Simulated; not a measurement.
# SrSn2Ag2, a composed functional: a self-consistent calculation at fixed positions

Program: an electronic-structure code (development build), plane waves with its own PAW datasets. The cell is strained, with displaced atoms. It was generated, and needn't be a real material.

## Input

Lengths are in Å, energies in eV and positions fractional. Keys for the starting density, mixing and convergence are left out.

```yaml
crystal:
  lattice:
    - [0.048281, 4.794952, -0.015206]
    - [4.818348, 0.048281, -0.018121]
    - [2.456072, 2.440713, -6.035523]
  atoms:
    - { symbol: Sr, position: [0.974748, 0.033184, 0.020103] }
    - { symbol: Sn, position: [0.400277, 0.435804, 0.232951] }
    - { symbol: Sn, position: [0.6661, 0.638587, 0.75181] }
    - { symbol: Ag, position: [0.793639, 0.281745, 0.430362] }
    - { symbol: Ag, position: [0.300413, 0.76584, 0.500487] }
kpoints:
  mp_grid: { grid: [2, 2, 2], shift: [0, 0, 0] }
magnetization:
  spin_polarized: false
scf:
  occupations: { method: fermi_dirac, width: 0.0156 }
hamiltonian:
  pseudopotentials: { kind: paw }
  xc:
    exchange: pbe
    correlation: pbe
    exx: { coeff: 0.299, omega: 0.15 }
basis:
  ecutwfc: 420
```

## Result

The hybrid ran on the mesh above. Its free energy and density were then corrected to a 4×4×3 mesh, by adding the change that a PBE run showed between the two meshes.

- Free energy: -30796.1637 eV per cell, -6159.2327 eV per atom (its zero depends on the PAW datasets)
- Valence electrons: 76
- k-points at the start of the run: 8
- Spin: not polarised

Electrons near each atom are the smooth valence density's integral over a sphere (radii in Å: Sr 1.40, Sn 1.40, Ag 1.40). The spheres may overlap, only waves up to 11 Å⁻¹ are summed, and the values aren't ionic charges.

| Atom | Electrons |
|---|---|
| Sr 1 | 7.95 |
| Sn 2 | 12.32 |
| Sn 3 | 12.20 |
| Ag 4 | 18.09 |
| Ag 5 | 18.05 |

Long-wave Fourier components of the smooth valence density, as its integral over the cell times exp(-iG·r), in electrons:

| h k l | d, Å | Re | Im |
|---|---|---|---|
| 0 0 1 | 6.019 | -23.3 | -8.10 |
| 0 1 1 | 4.484 | -12.6 | 0.01 |
| 1 0 1 | 4.463 | -2.41 | 2.31 |
| 0 1 0 | 4.461 | -11.8 | 2.82 |
| 1 0 0 | 4.444 | -8.17 | 4.20 |
| 1 1 1 | 3.433 | -4.53 | -1.75 |
| 1 -1 0 | 3.365 | -4.69 | 6.28 |
| 0 1 2 | 3.095 | 25.7 | -0.98 |
| 1 0 2 | 3.086 | 2.85 | -3.13 |
| 0 1 -1 | 3.072 | 19.8 | -5.39 |
| 1 0 -1 | 3.068 | 11.3 | 0.89 |
| 0 0 2 | 3.009 | 9.03 | 6.91 |
| 1 1 2 | 2.994 | 27.8 | -1.69 |
| 1 1 0 | 2.969 | 28.6 | -11.7 |

This state isn't known to be the ground state.
